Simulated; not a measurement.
# Cr3NI3, r2SCAN with spin-orbit coupling: a self-consistent calculation at fixed positions

Program: an electronic-structure code (development build), plane waves with its own PAW datasets. The cell is a known structure type with other elements put in, at an estimated volume. It was generated, and needn't be a real material.

## Input

Lengths are in Å, energies in eV and positions fractional. Keys for the starting density, mixing and convergence are left out.

```yaml
crystal:
  lattice:
    - [5.31783, 0.0, 0.0]
    - [0.0, 5.31783, 0.0]
    - [0.0, 0.0, 5.31783]
  atoms:
    - { symbol: Cr, position: [0.0, 0.5, 0.5], spin: 3, spin_axis: [0.0, 0.0, 1.0] }
    - { symbol: Cr, position: [0.5, 0.0, 0.5], spin: -3, spin_axis: [0.0, 0.0, 1.0] }
    - { symbol: Cr, position: [0.5, 0.5, 0.0], spin: 3, spin_axis: [0.0, 0.0, 1.0] }
    - { symbol: "N", position: [0.5, 0.5, 0.5] }
    - { symbol: I, position: [0.5, 0.0, 0.0] }
    - { symbol: I, position: [0.0, 0.5, 0.0] }
    - { symbol: I, position: [0.0, 0.0, 0.5] }
kpoints:
  mp_grid: { grid: [4, 4, 4], shift: [0.5, 0.5, 0.5] }
magnetization:
  noncollinear: true
  spin_orbit: true
scf:
  occupations: { method: fermi_dirac }
hamiltonian:
  pseudopotentials: { kind: paw_fr }
  xc: r2scan
basis:
  ecutwfc: 500
```

## Result

- Free energy: -33075.8660 eV per cell, -4725.1237 eV per atom (its zero depends on the PAW datasets)
- Energy extrapolated to zero smearing: -33075.8240 eV per cell
- Valence electrons: 98
- k-points at the start of the run: 8
- Spin: spinor wavefunctions
- Total spin moment of the cell: about (0.0, 0.0, 3.9) μB

Electrons near each atom are the smooth valence density's integral over a sphere (radii in Å: Cr 1.40, N 1.02, I 1.40). The spheres may overlap, only waves up to 11 Å⁻¹ are summed, and the values aren't ionic charges. The spin moments are the program's own, under a smooth weight round each atom that overlaps its neighbours', so an atom can show some of a neighbour's spin and they needn't add up to the total.

| Atom | Electrons | Spin moment (x, y, z), μB |
|---|---|---|
| Cr 1 | 13.08 | 0.00, 0.00, 3.45 |
| Cr 2 | 13.08 | 0.00, 0.00, -3.41 |
| Cr 3 | 13.08 | 0.00, 0.00, 3.45 |
| N 4 | 4.43 | 0.00, 0.00, -0.20 |
| I 5 | 15.32 | 0.00, 0.00, 0.00 |
| I 6 | 15.32 | 0.00, 0.00, 0.05 |
| I 7 | 15.32 | 0.00, 0.00, 0.00 |

Long-wave Fourier components of the smooth valence density, as its integral over the cell times exp(-iG·r), in electrons:

| h k l | d, Å | Re | Im |
|---|---|---|---|
| 0 0 1 | 5.318 | -2.49 | 0.00 |
| 0 1 0 | 5.318 | -2.47 | 0.00 |
| 1 0 0 | 5.318 | -2.49 | 0.00 |
| 0 1 1 | 3.760 | -18.5 | 0.00 |
| 0 1 -1 | 3.760 | -18.5 | 0.00 |
| 1 0 1 | 3.760 | -18.5 | 0.00 |
| 1 0 -1 | 3.760 | -18.5 | 0.00 |
| 1 1 0 | 3.760 | -18.5 | 0.00 |
| 1 -1 0 | 3.760 | -18.5 | 0.00 |
| 1 1 1 | 3.070 | -5.85 | 0.00 |
| 1 1 -1 | 3.070 | -5.85 | 0.00 |
| 1 -1 1 | 3.070 | -5.85 | 0.00 |
| 1 -1 -1 | 3.070 | -5.85 | 0.00 |
| 0 0 2 | 2.659 | 56.2 | 0.00 |

This state isn't known to be the ground state.
